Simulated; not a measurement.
# Ru2Ge2Th, a composed functional: a self-consistent calculation at fixed positions

Program: an electronic-structure code (development build), plane waves with its own PAW datasets. The cell is a known structure type with other elements put in, at an estimated volume. It was generated, and needn't be a real material.

## Input

Lengths are in Å, energies in eV and positions fractional. Keys for the starting density, mixing and convergence are left out.

```yaml
crystal:
  lattice:
    - [0.0, 4.218746, 0.0]
    - [4.218746, 0.0, 0.0]
    - [2.109373, 2.109373, -4.902486]
  atoms:
    - { symbol: Ru, position: [0.75, 0.25, 0.5] }
    - { symbol: Ru, position: [0.25, 0.75, 0.5] }
    - { symbol: Ge, position: [0.375, 0.375, 0.25] }
    - { symbol: Ge, position: [0.625, 0.625, 0.75] }
    - { symbol: Th, position: [0.0, 0.0, 0.0] }
kpoints:
  mp_grid: { grid: [3, 3, 3], shift: [0, 0, 0] }
magnetization:
  spin_polarized: false
scf:
  occupations: { method: fermi_dirac, width: 0.0378 }
hamiltonian:
  pseudopotentials: { kind: paw }
  xc:
    exchange: pbe
    correlation: pbe
    exx: [{ coeff: 0.245, omega: 1.167 }, { coeff: 0.086 }]
basis:
  ecutwfc: 420
```

## Result

The hybrid ran on the mesh above. Its free energy and density were then corrected to a 5×5×4 mesh, by adding the change that a PBE run showed between the two meshes.

- Free energy: -33589.7668 eV per cell, -6717.9534 eV per atom (its zero depends on the PAW datasets)
- Valence electrons: 72
- k-points at the start of the run: 6
- Spin: not polarised

Electrons near each atom are the smooth valence density's integral over a sphere (radii in Å: Ru 1.40, Ge 1.40, Th 1.40). The spheres may overlap, only waves up to 11 Å⁻¹ are summed, and the values aren't ionic charges.

| Atom | Electrons |
|---|---|
| Ru 1 | 15.50 |
| Ru 2 | 15.50 |
| Ge 3 | 13.59 |
| Ge 4 | 13.59 |
| Th 5 | 8.50 |

Long-wave Fourier components of the smooth valence density, as its integral over the cell times exp(-iG·r), in electrons:

| h k l | d, Å | Re | Im |
|---|---|---|---|
| 0 0 1 | 4.902 | -18.8 | 0.00 |
| 0 1 0 | 3.875 | -9.71 | 0.00 |
| 0 1 1 | 3.875 | -9.71 | 0.00 |
| 1 0 0 | 3.875 | -9.71 | 0.00 |
| 1 0 1 | 3.875 | -9.71 | 0.00 |
| 1 1 1 | 2.983 | 3.68 | 0.00 |
| 1 -1 0 | 2.983 | 3.67 | 0.00 |
| 0 1 2 | 2.584 | 15.1 | 0.00 |
| 0 1 -1 | 2.584 | 15.1 | 0.00 |
| 1 0 2 | 2.584 | 15.1 | 0.00 |
| 1 0 -1 | 2.584 | 15.1 | 0.00 |
| 1 1 0 | 2.548 | 18.8 | 0.00 |
| 1 1 2 | 2.548 | 18.8 | 0.00 |
| 1 -1 1 | 2.548 | 18.8 | 0.00 |

This state isn't known to be the ground state.
